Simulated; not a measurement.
# Os2As4, a composed functional: a self-consistent calculation at fixed positions

Program: an electronic-structure code (development build), plane waves with its own PAW datasets. The cell is a crystal's, with a point defect. It was generated, and needn't be a real material.

## Input

Lengths are in Å, energies in eV and positions fractional. Keys for the starting density, mixing and convergence are left out.

```yaml
crystal:
  lattice:
    - [5.491073, 0.026281, -0.069782]
    - [0.030018, 6.263542, 0.002076]
    - [-0.03865, 0.001007, 3.07003]
  atoms:
    - { symbol: Os, position: [0.98978, 0.995103, 0.999584] }
    - { symbol: As, position: [0.506569, 0.502308, 0.477977] }
    - { symbol: As, position: [0.177104, 0.370754, 0.988588] }
    - { symbol: As, position: [0.822624, 0.638746, 0.996752] }
    - { symbol: Os, position: [0.676336, 0.129439, 0.483174] }
    - { symbol: As, position: [0.33482, 0.855497, 0.514112] }
kpoints:
  mp_grid: { grid: [4, 3, 6], shift: [0.5, 0.0, 0.0] }
magnetization:
  spin_polarized: false
scf:
  occupations: { method: fermi_dirac }
  lower_state_search: "off"
hamiltonian:
  pseudopotentials: { kind: paw }
  xc: { exchange: r2scan, correlation: pbe }
basis:
  ecutwfc: 500
```

## Result

- Free energy: -42243.0041 eV per cell, -7040.5007 eV per atom (its zero depends on the PAW datasets)
- Energy extrapolated to zero smearing: -42242.9352 eV per cell
- Valence electrons: 92
- k-points at the start of the run: 36
- Spin: not polarised

Electrons near each atom are the smooth valence density's integral over a sphere (radii in Å: Os 1.40, As 1.40). The spheres may overlap, only waves up to 11 Å⁻¹ are summed, and the values aren't ionic charges.

| Atom | Electrons |
|---|---|
| Os 1 | 15.11 |
| As 2 | 14.53 |
| As 3 | 14.17 |
| As 4 | 14.31 |
| Os 5 | 14.92 |
| As 6 | 14.26 |

Long-wave Fourier components of the smooth valence density, as the integral over the cell of the density times exp(-iG·r), in electrons:

| h k l | d, Å | Re | Im |
|---|---|---|---|
| 0 1 0 | 6.263 | 0.40 | 1.64 |
| 1 0 0 | 5.490 | -0.76 | 2.15 |
| 1 1 0 | 4.148 | 8.97 | 1.10 |
| 1 -1 0 | 4.109 | 9.45 | 2.20 |
| 0 2 0 | 3.132 | 14.5 | 1.00 |
| 0 0 1 | 3.069 | 0.25 | -0.51 |
| 0 1 1 | 2.757 | -7.29 | -0.29 |
| 0 1 -1 | 2.755 | -5.44 | -1.59 |
| 2 0 0 | 2.745 | -3.56 | 1.90 |
| 1 2 0 | 2.732 | 30.9 | 1.34 |
| 1 -2 0 | 2.709 | -32.6 | 1.68 |
| 1 0 -1 | 2.708 | 32.0 | -0.65 |
| 1 0 1 | 2.651 | 35.2 | 2.67 |
| 2 1 0 | 2.523 | -20.9 | 2.78 |

This state isn't known to be the ground state.
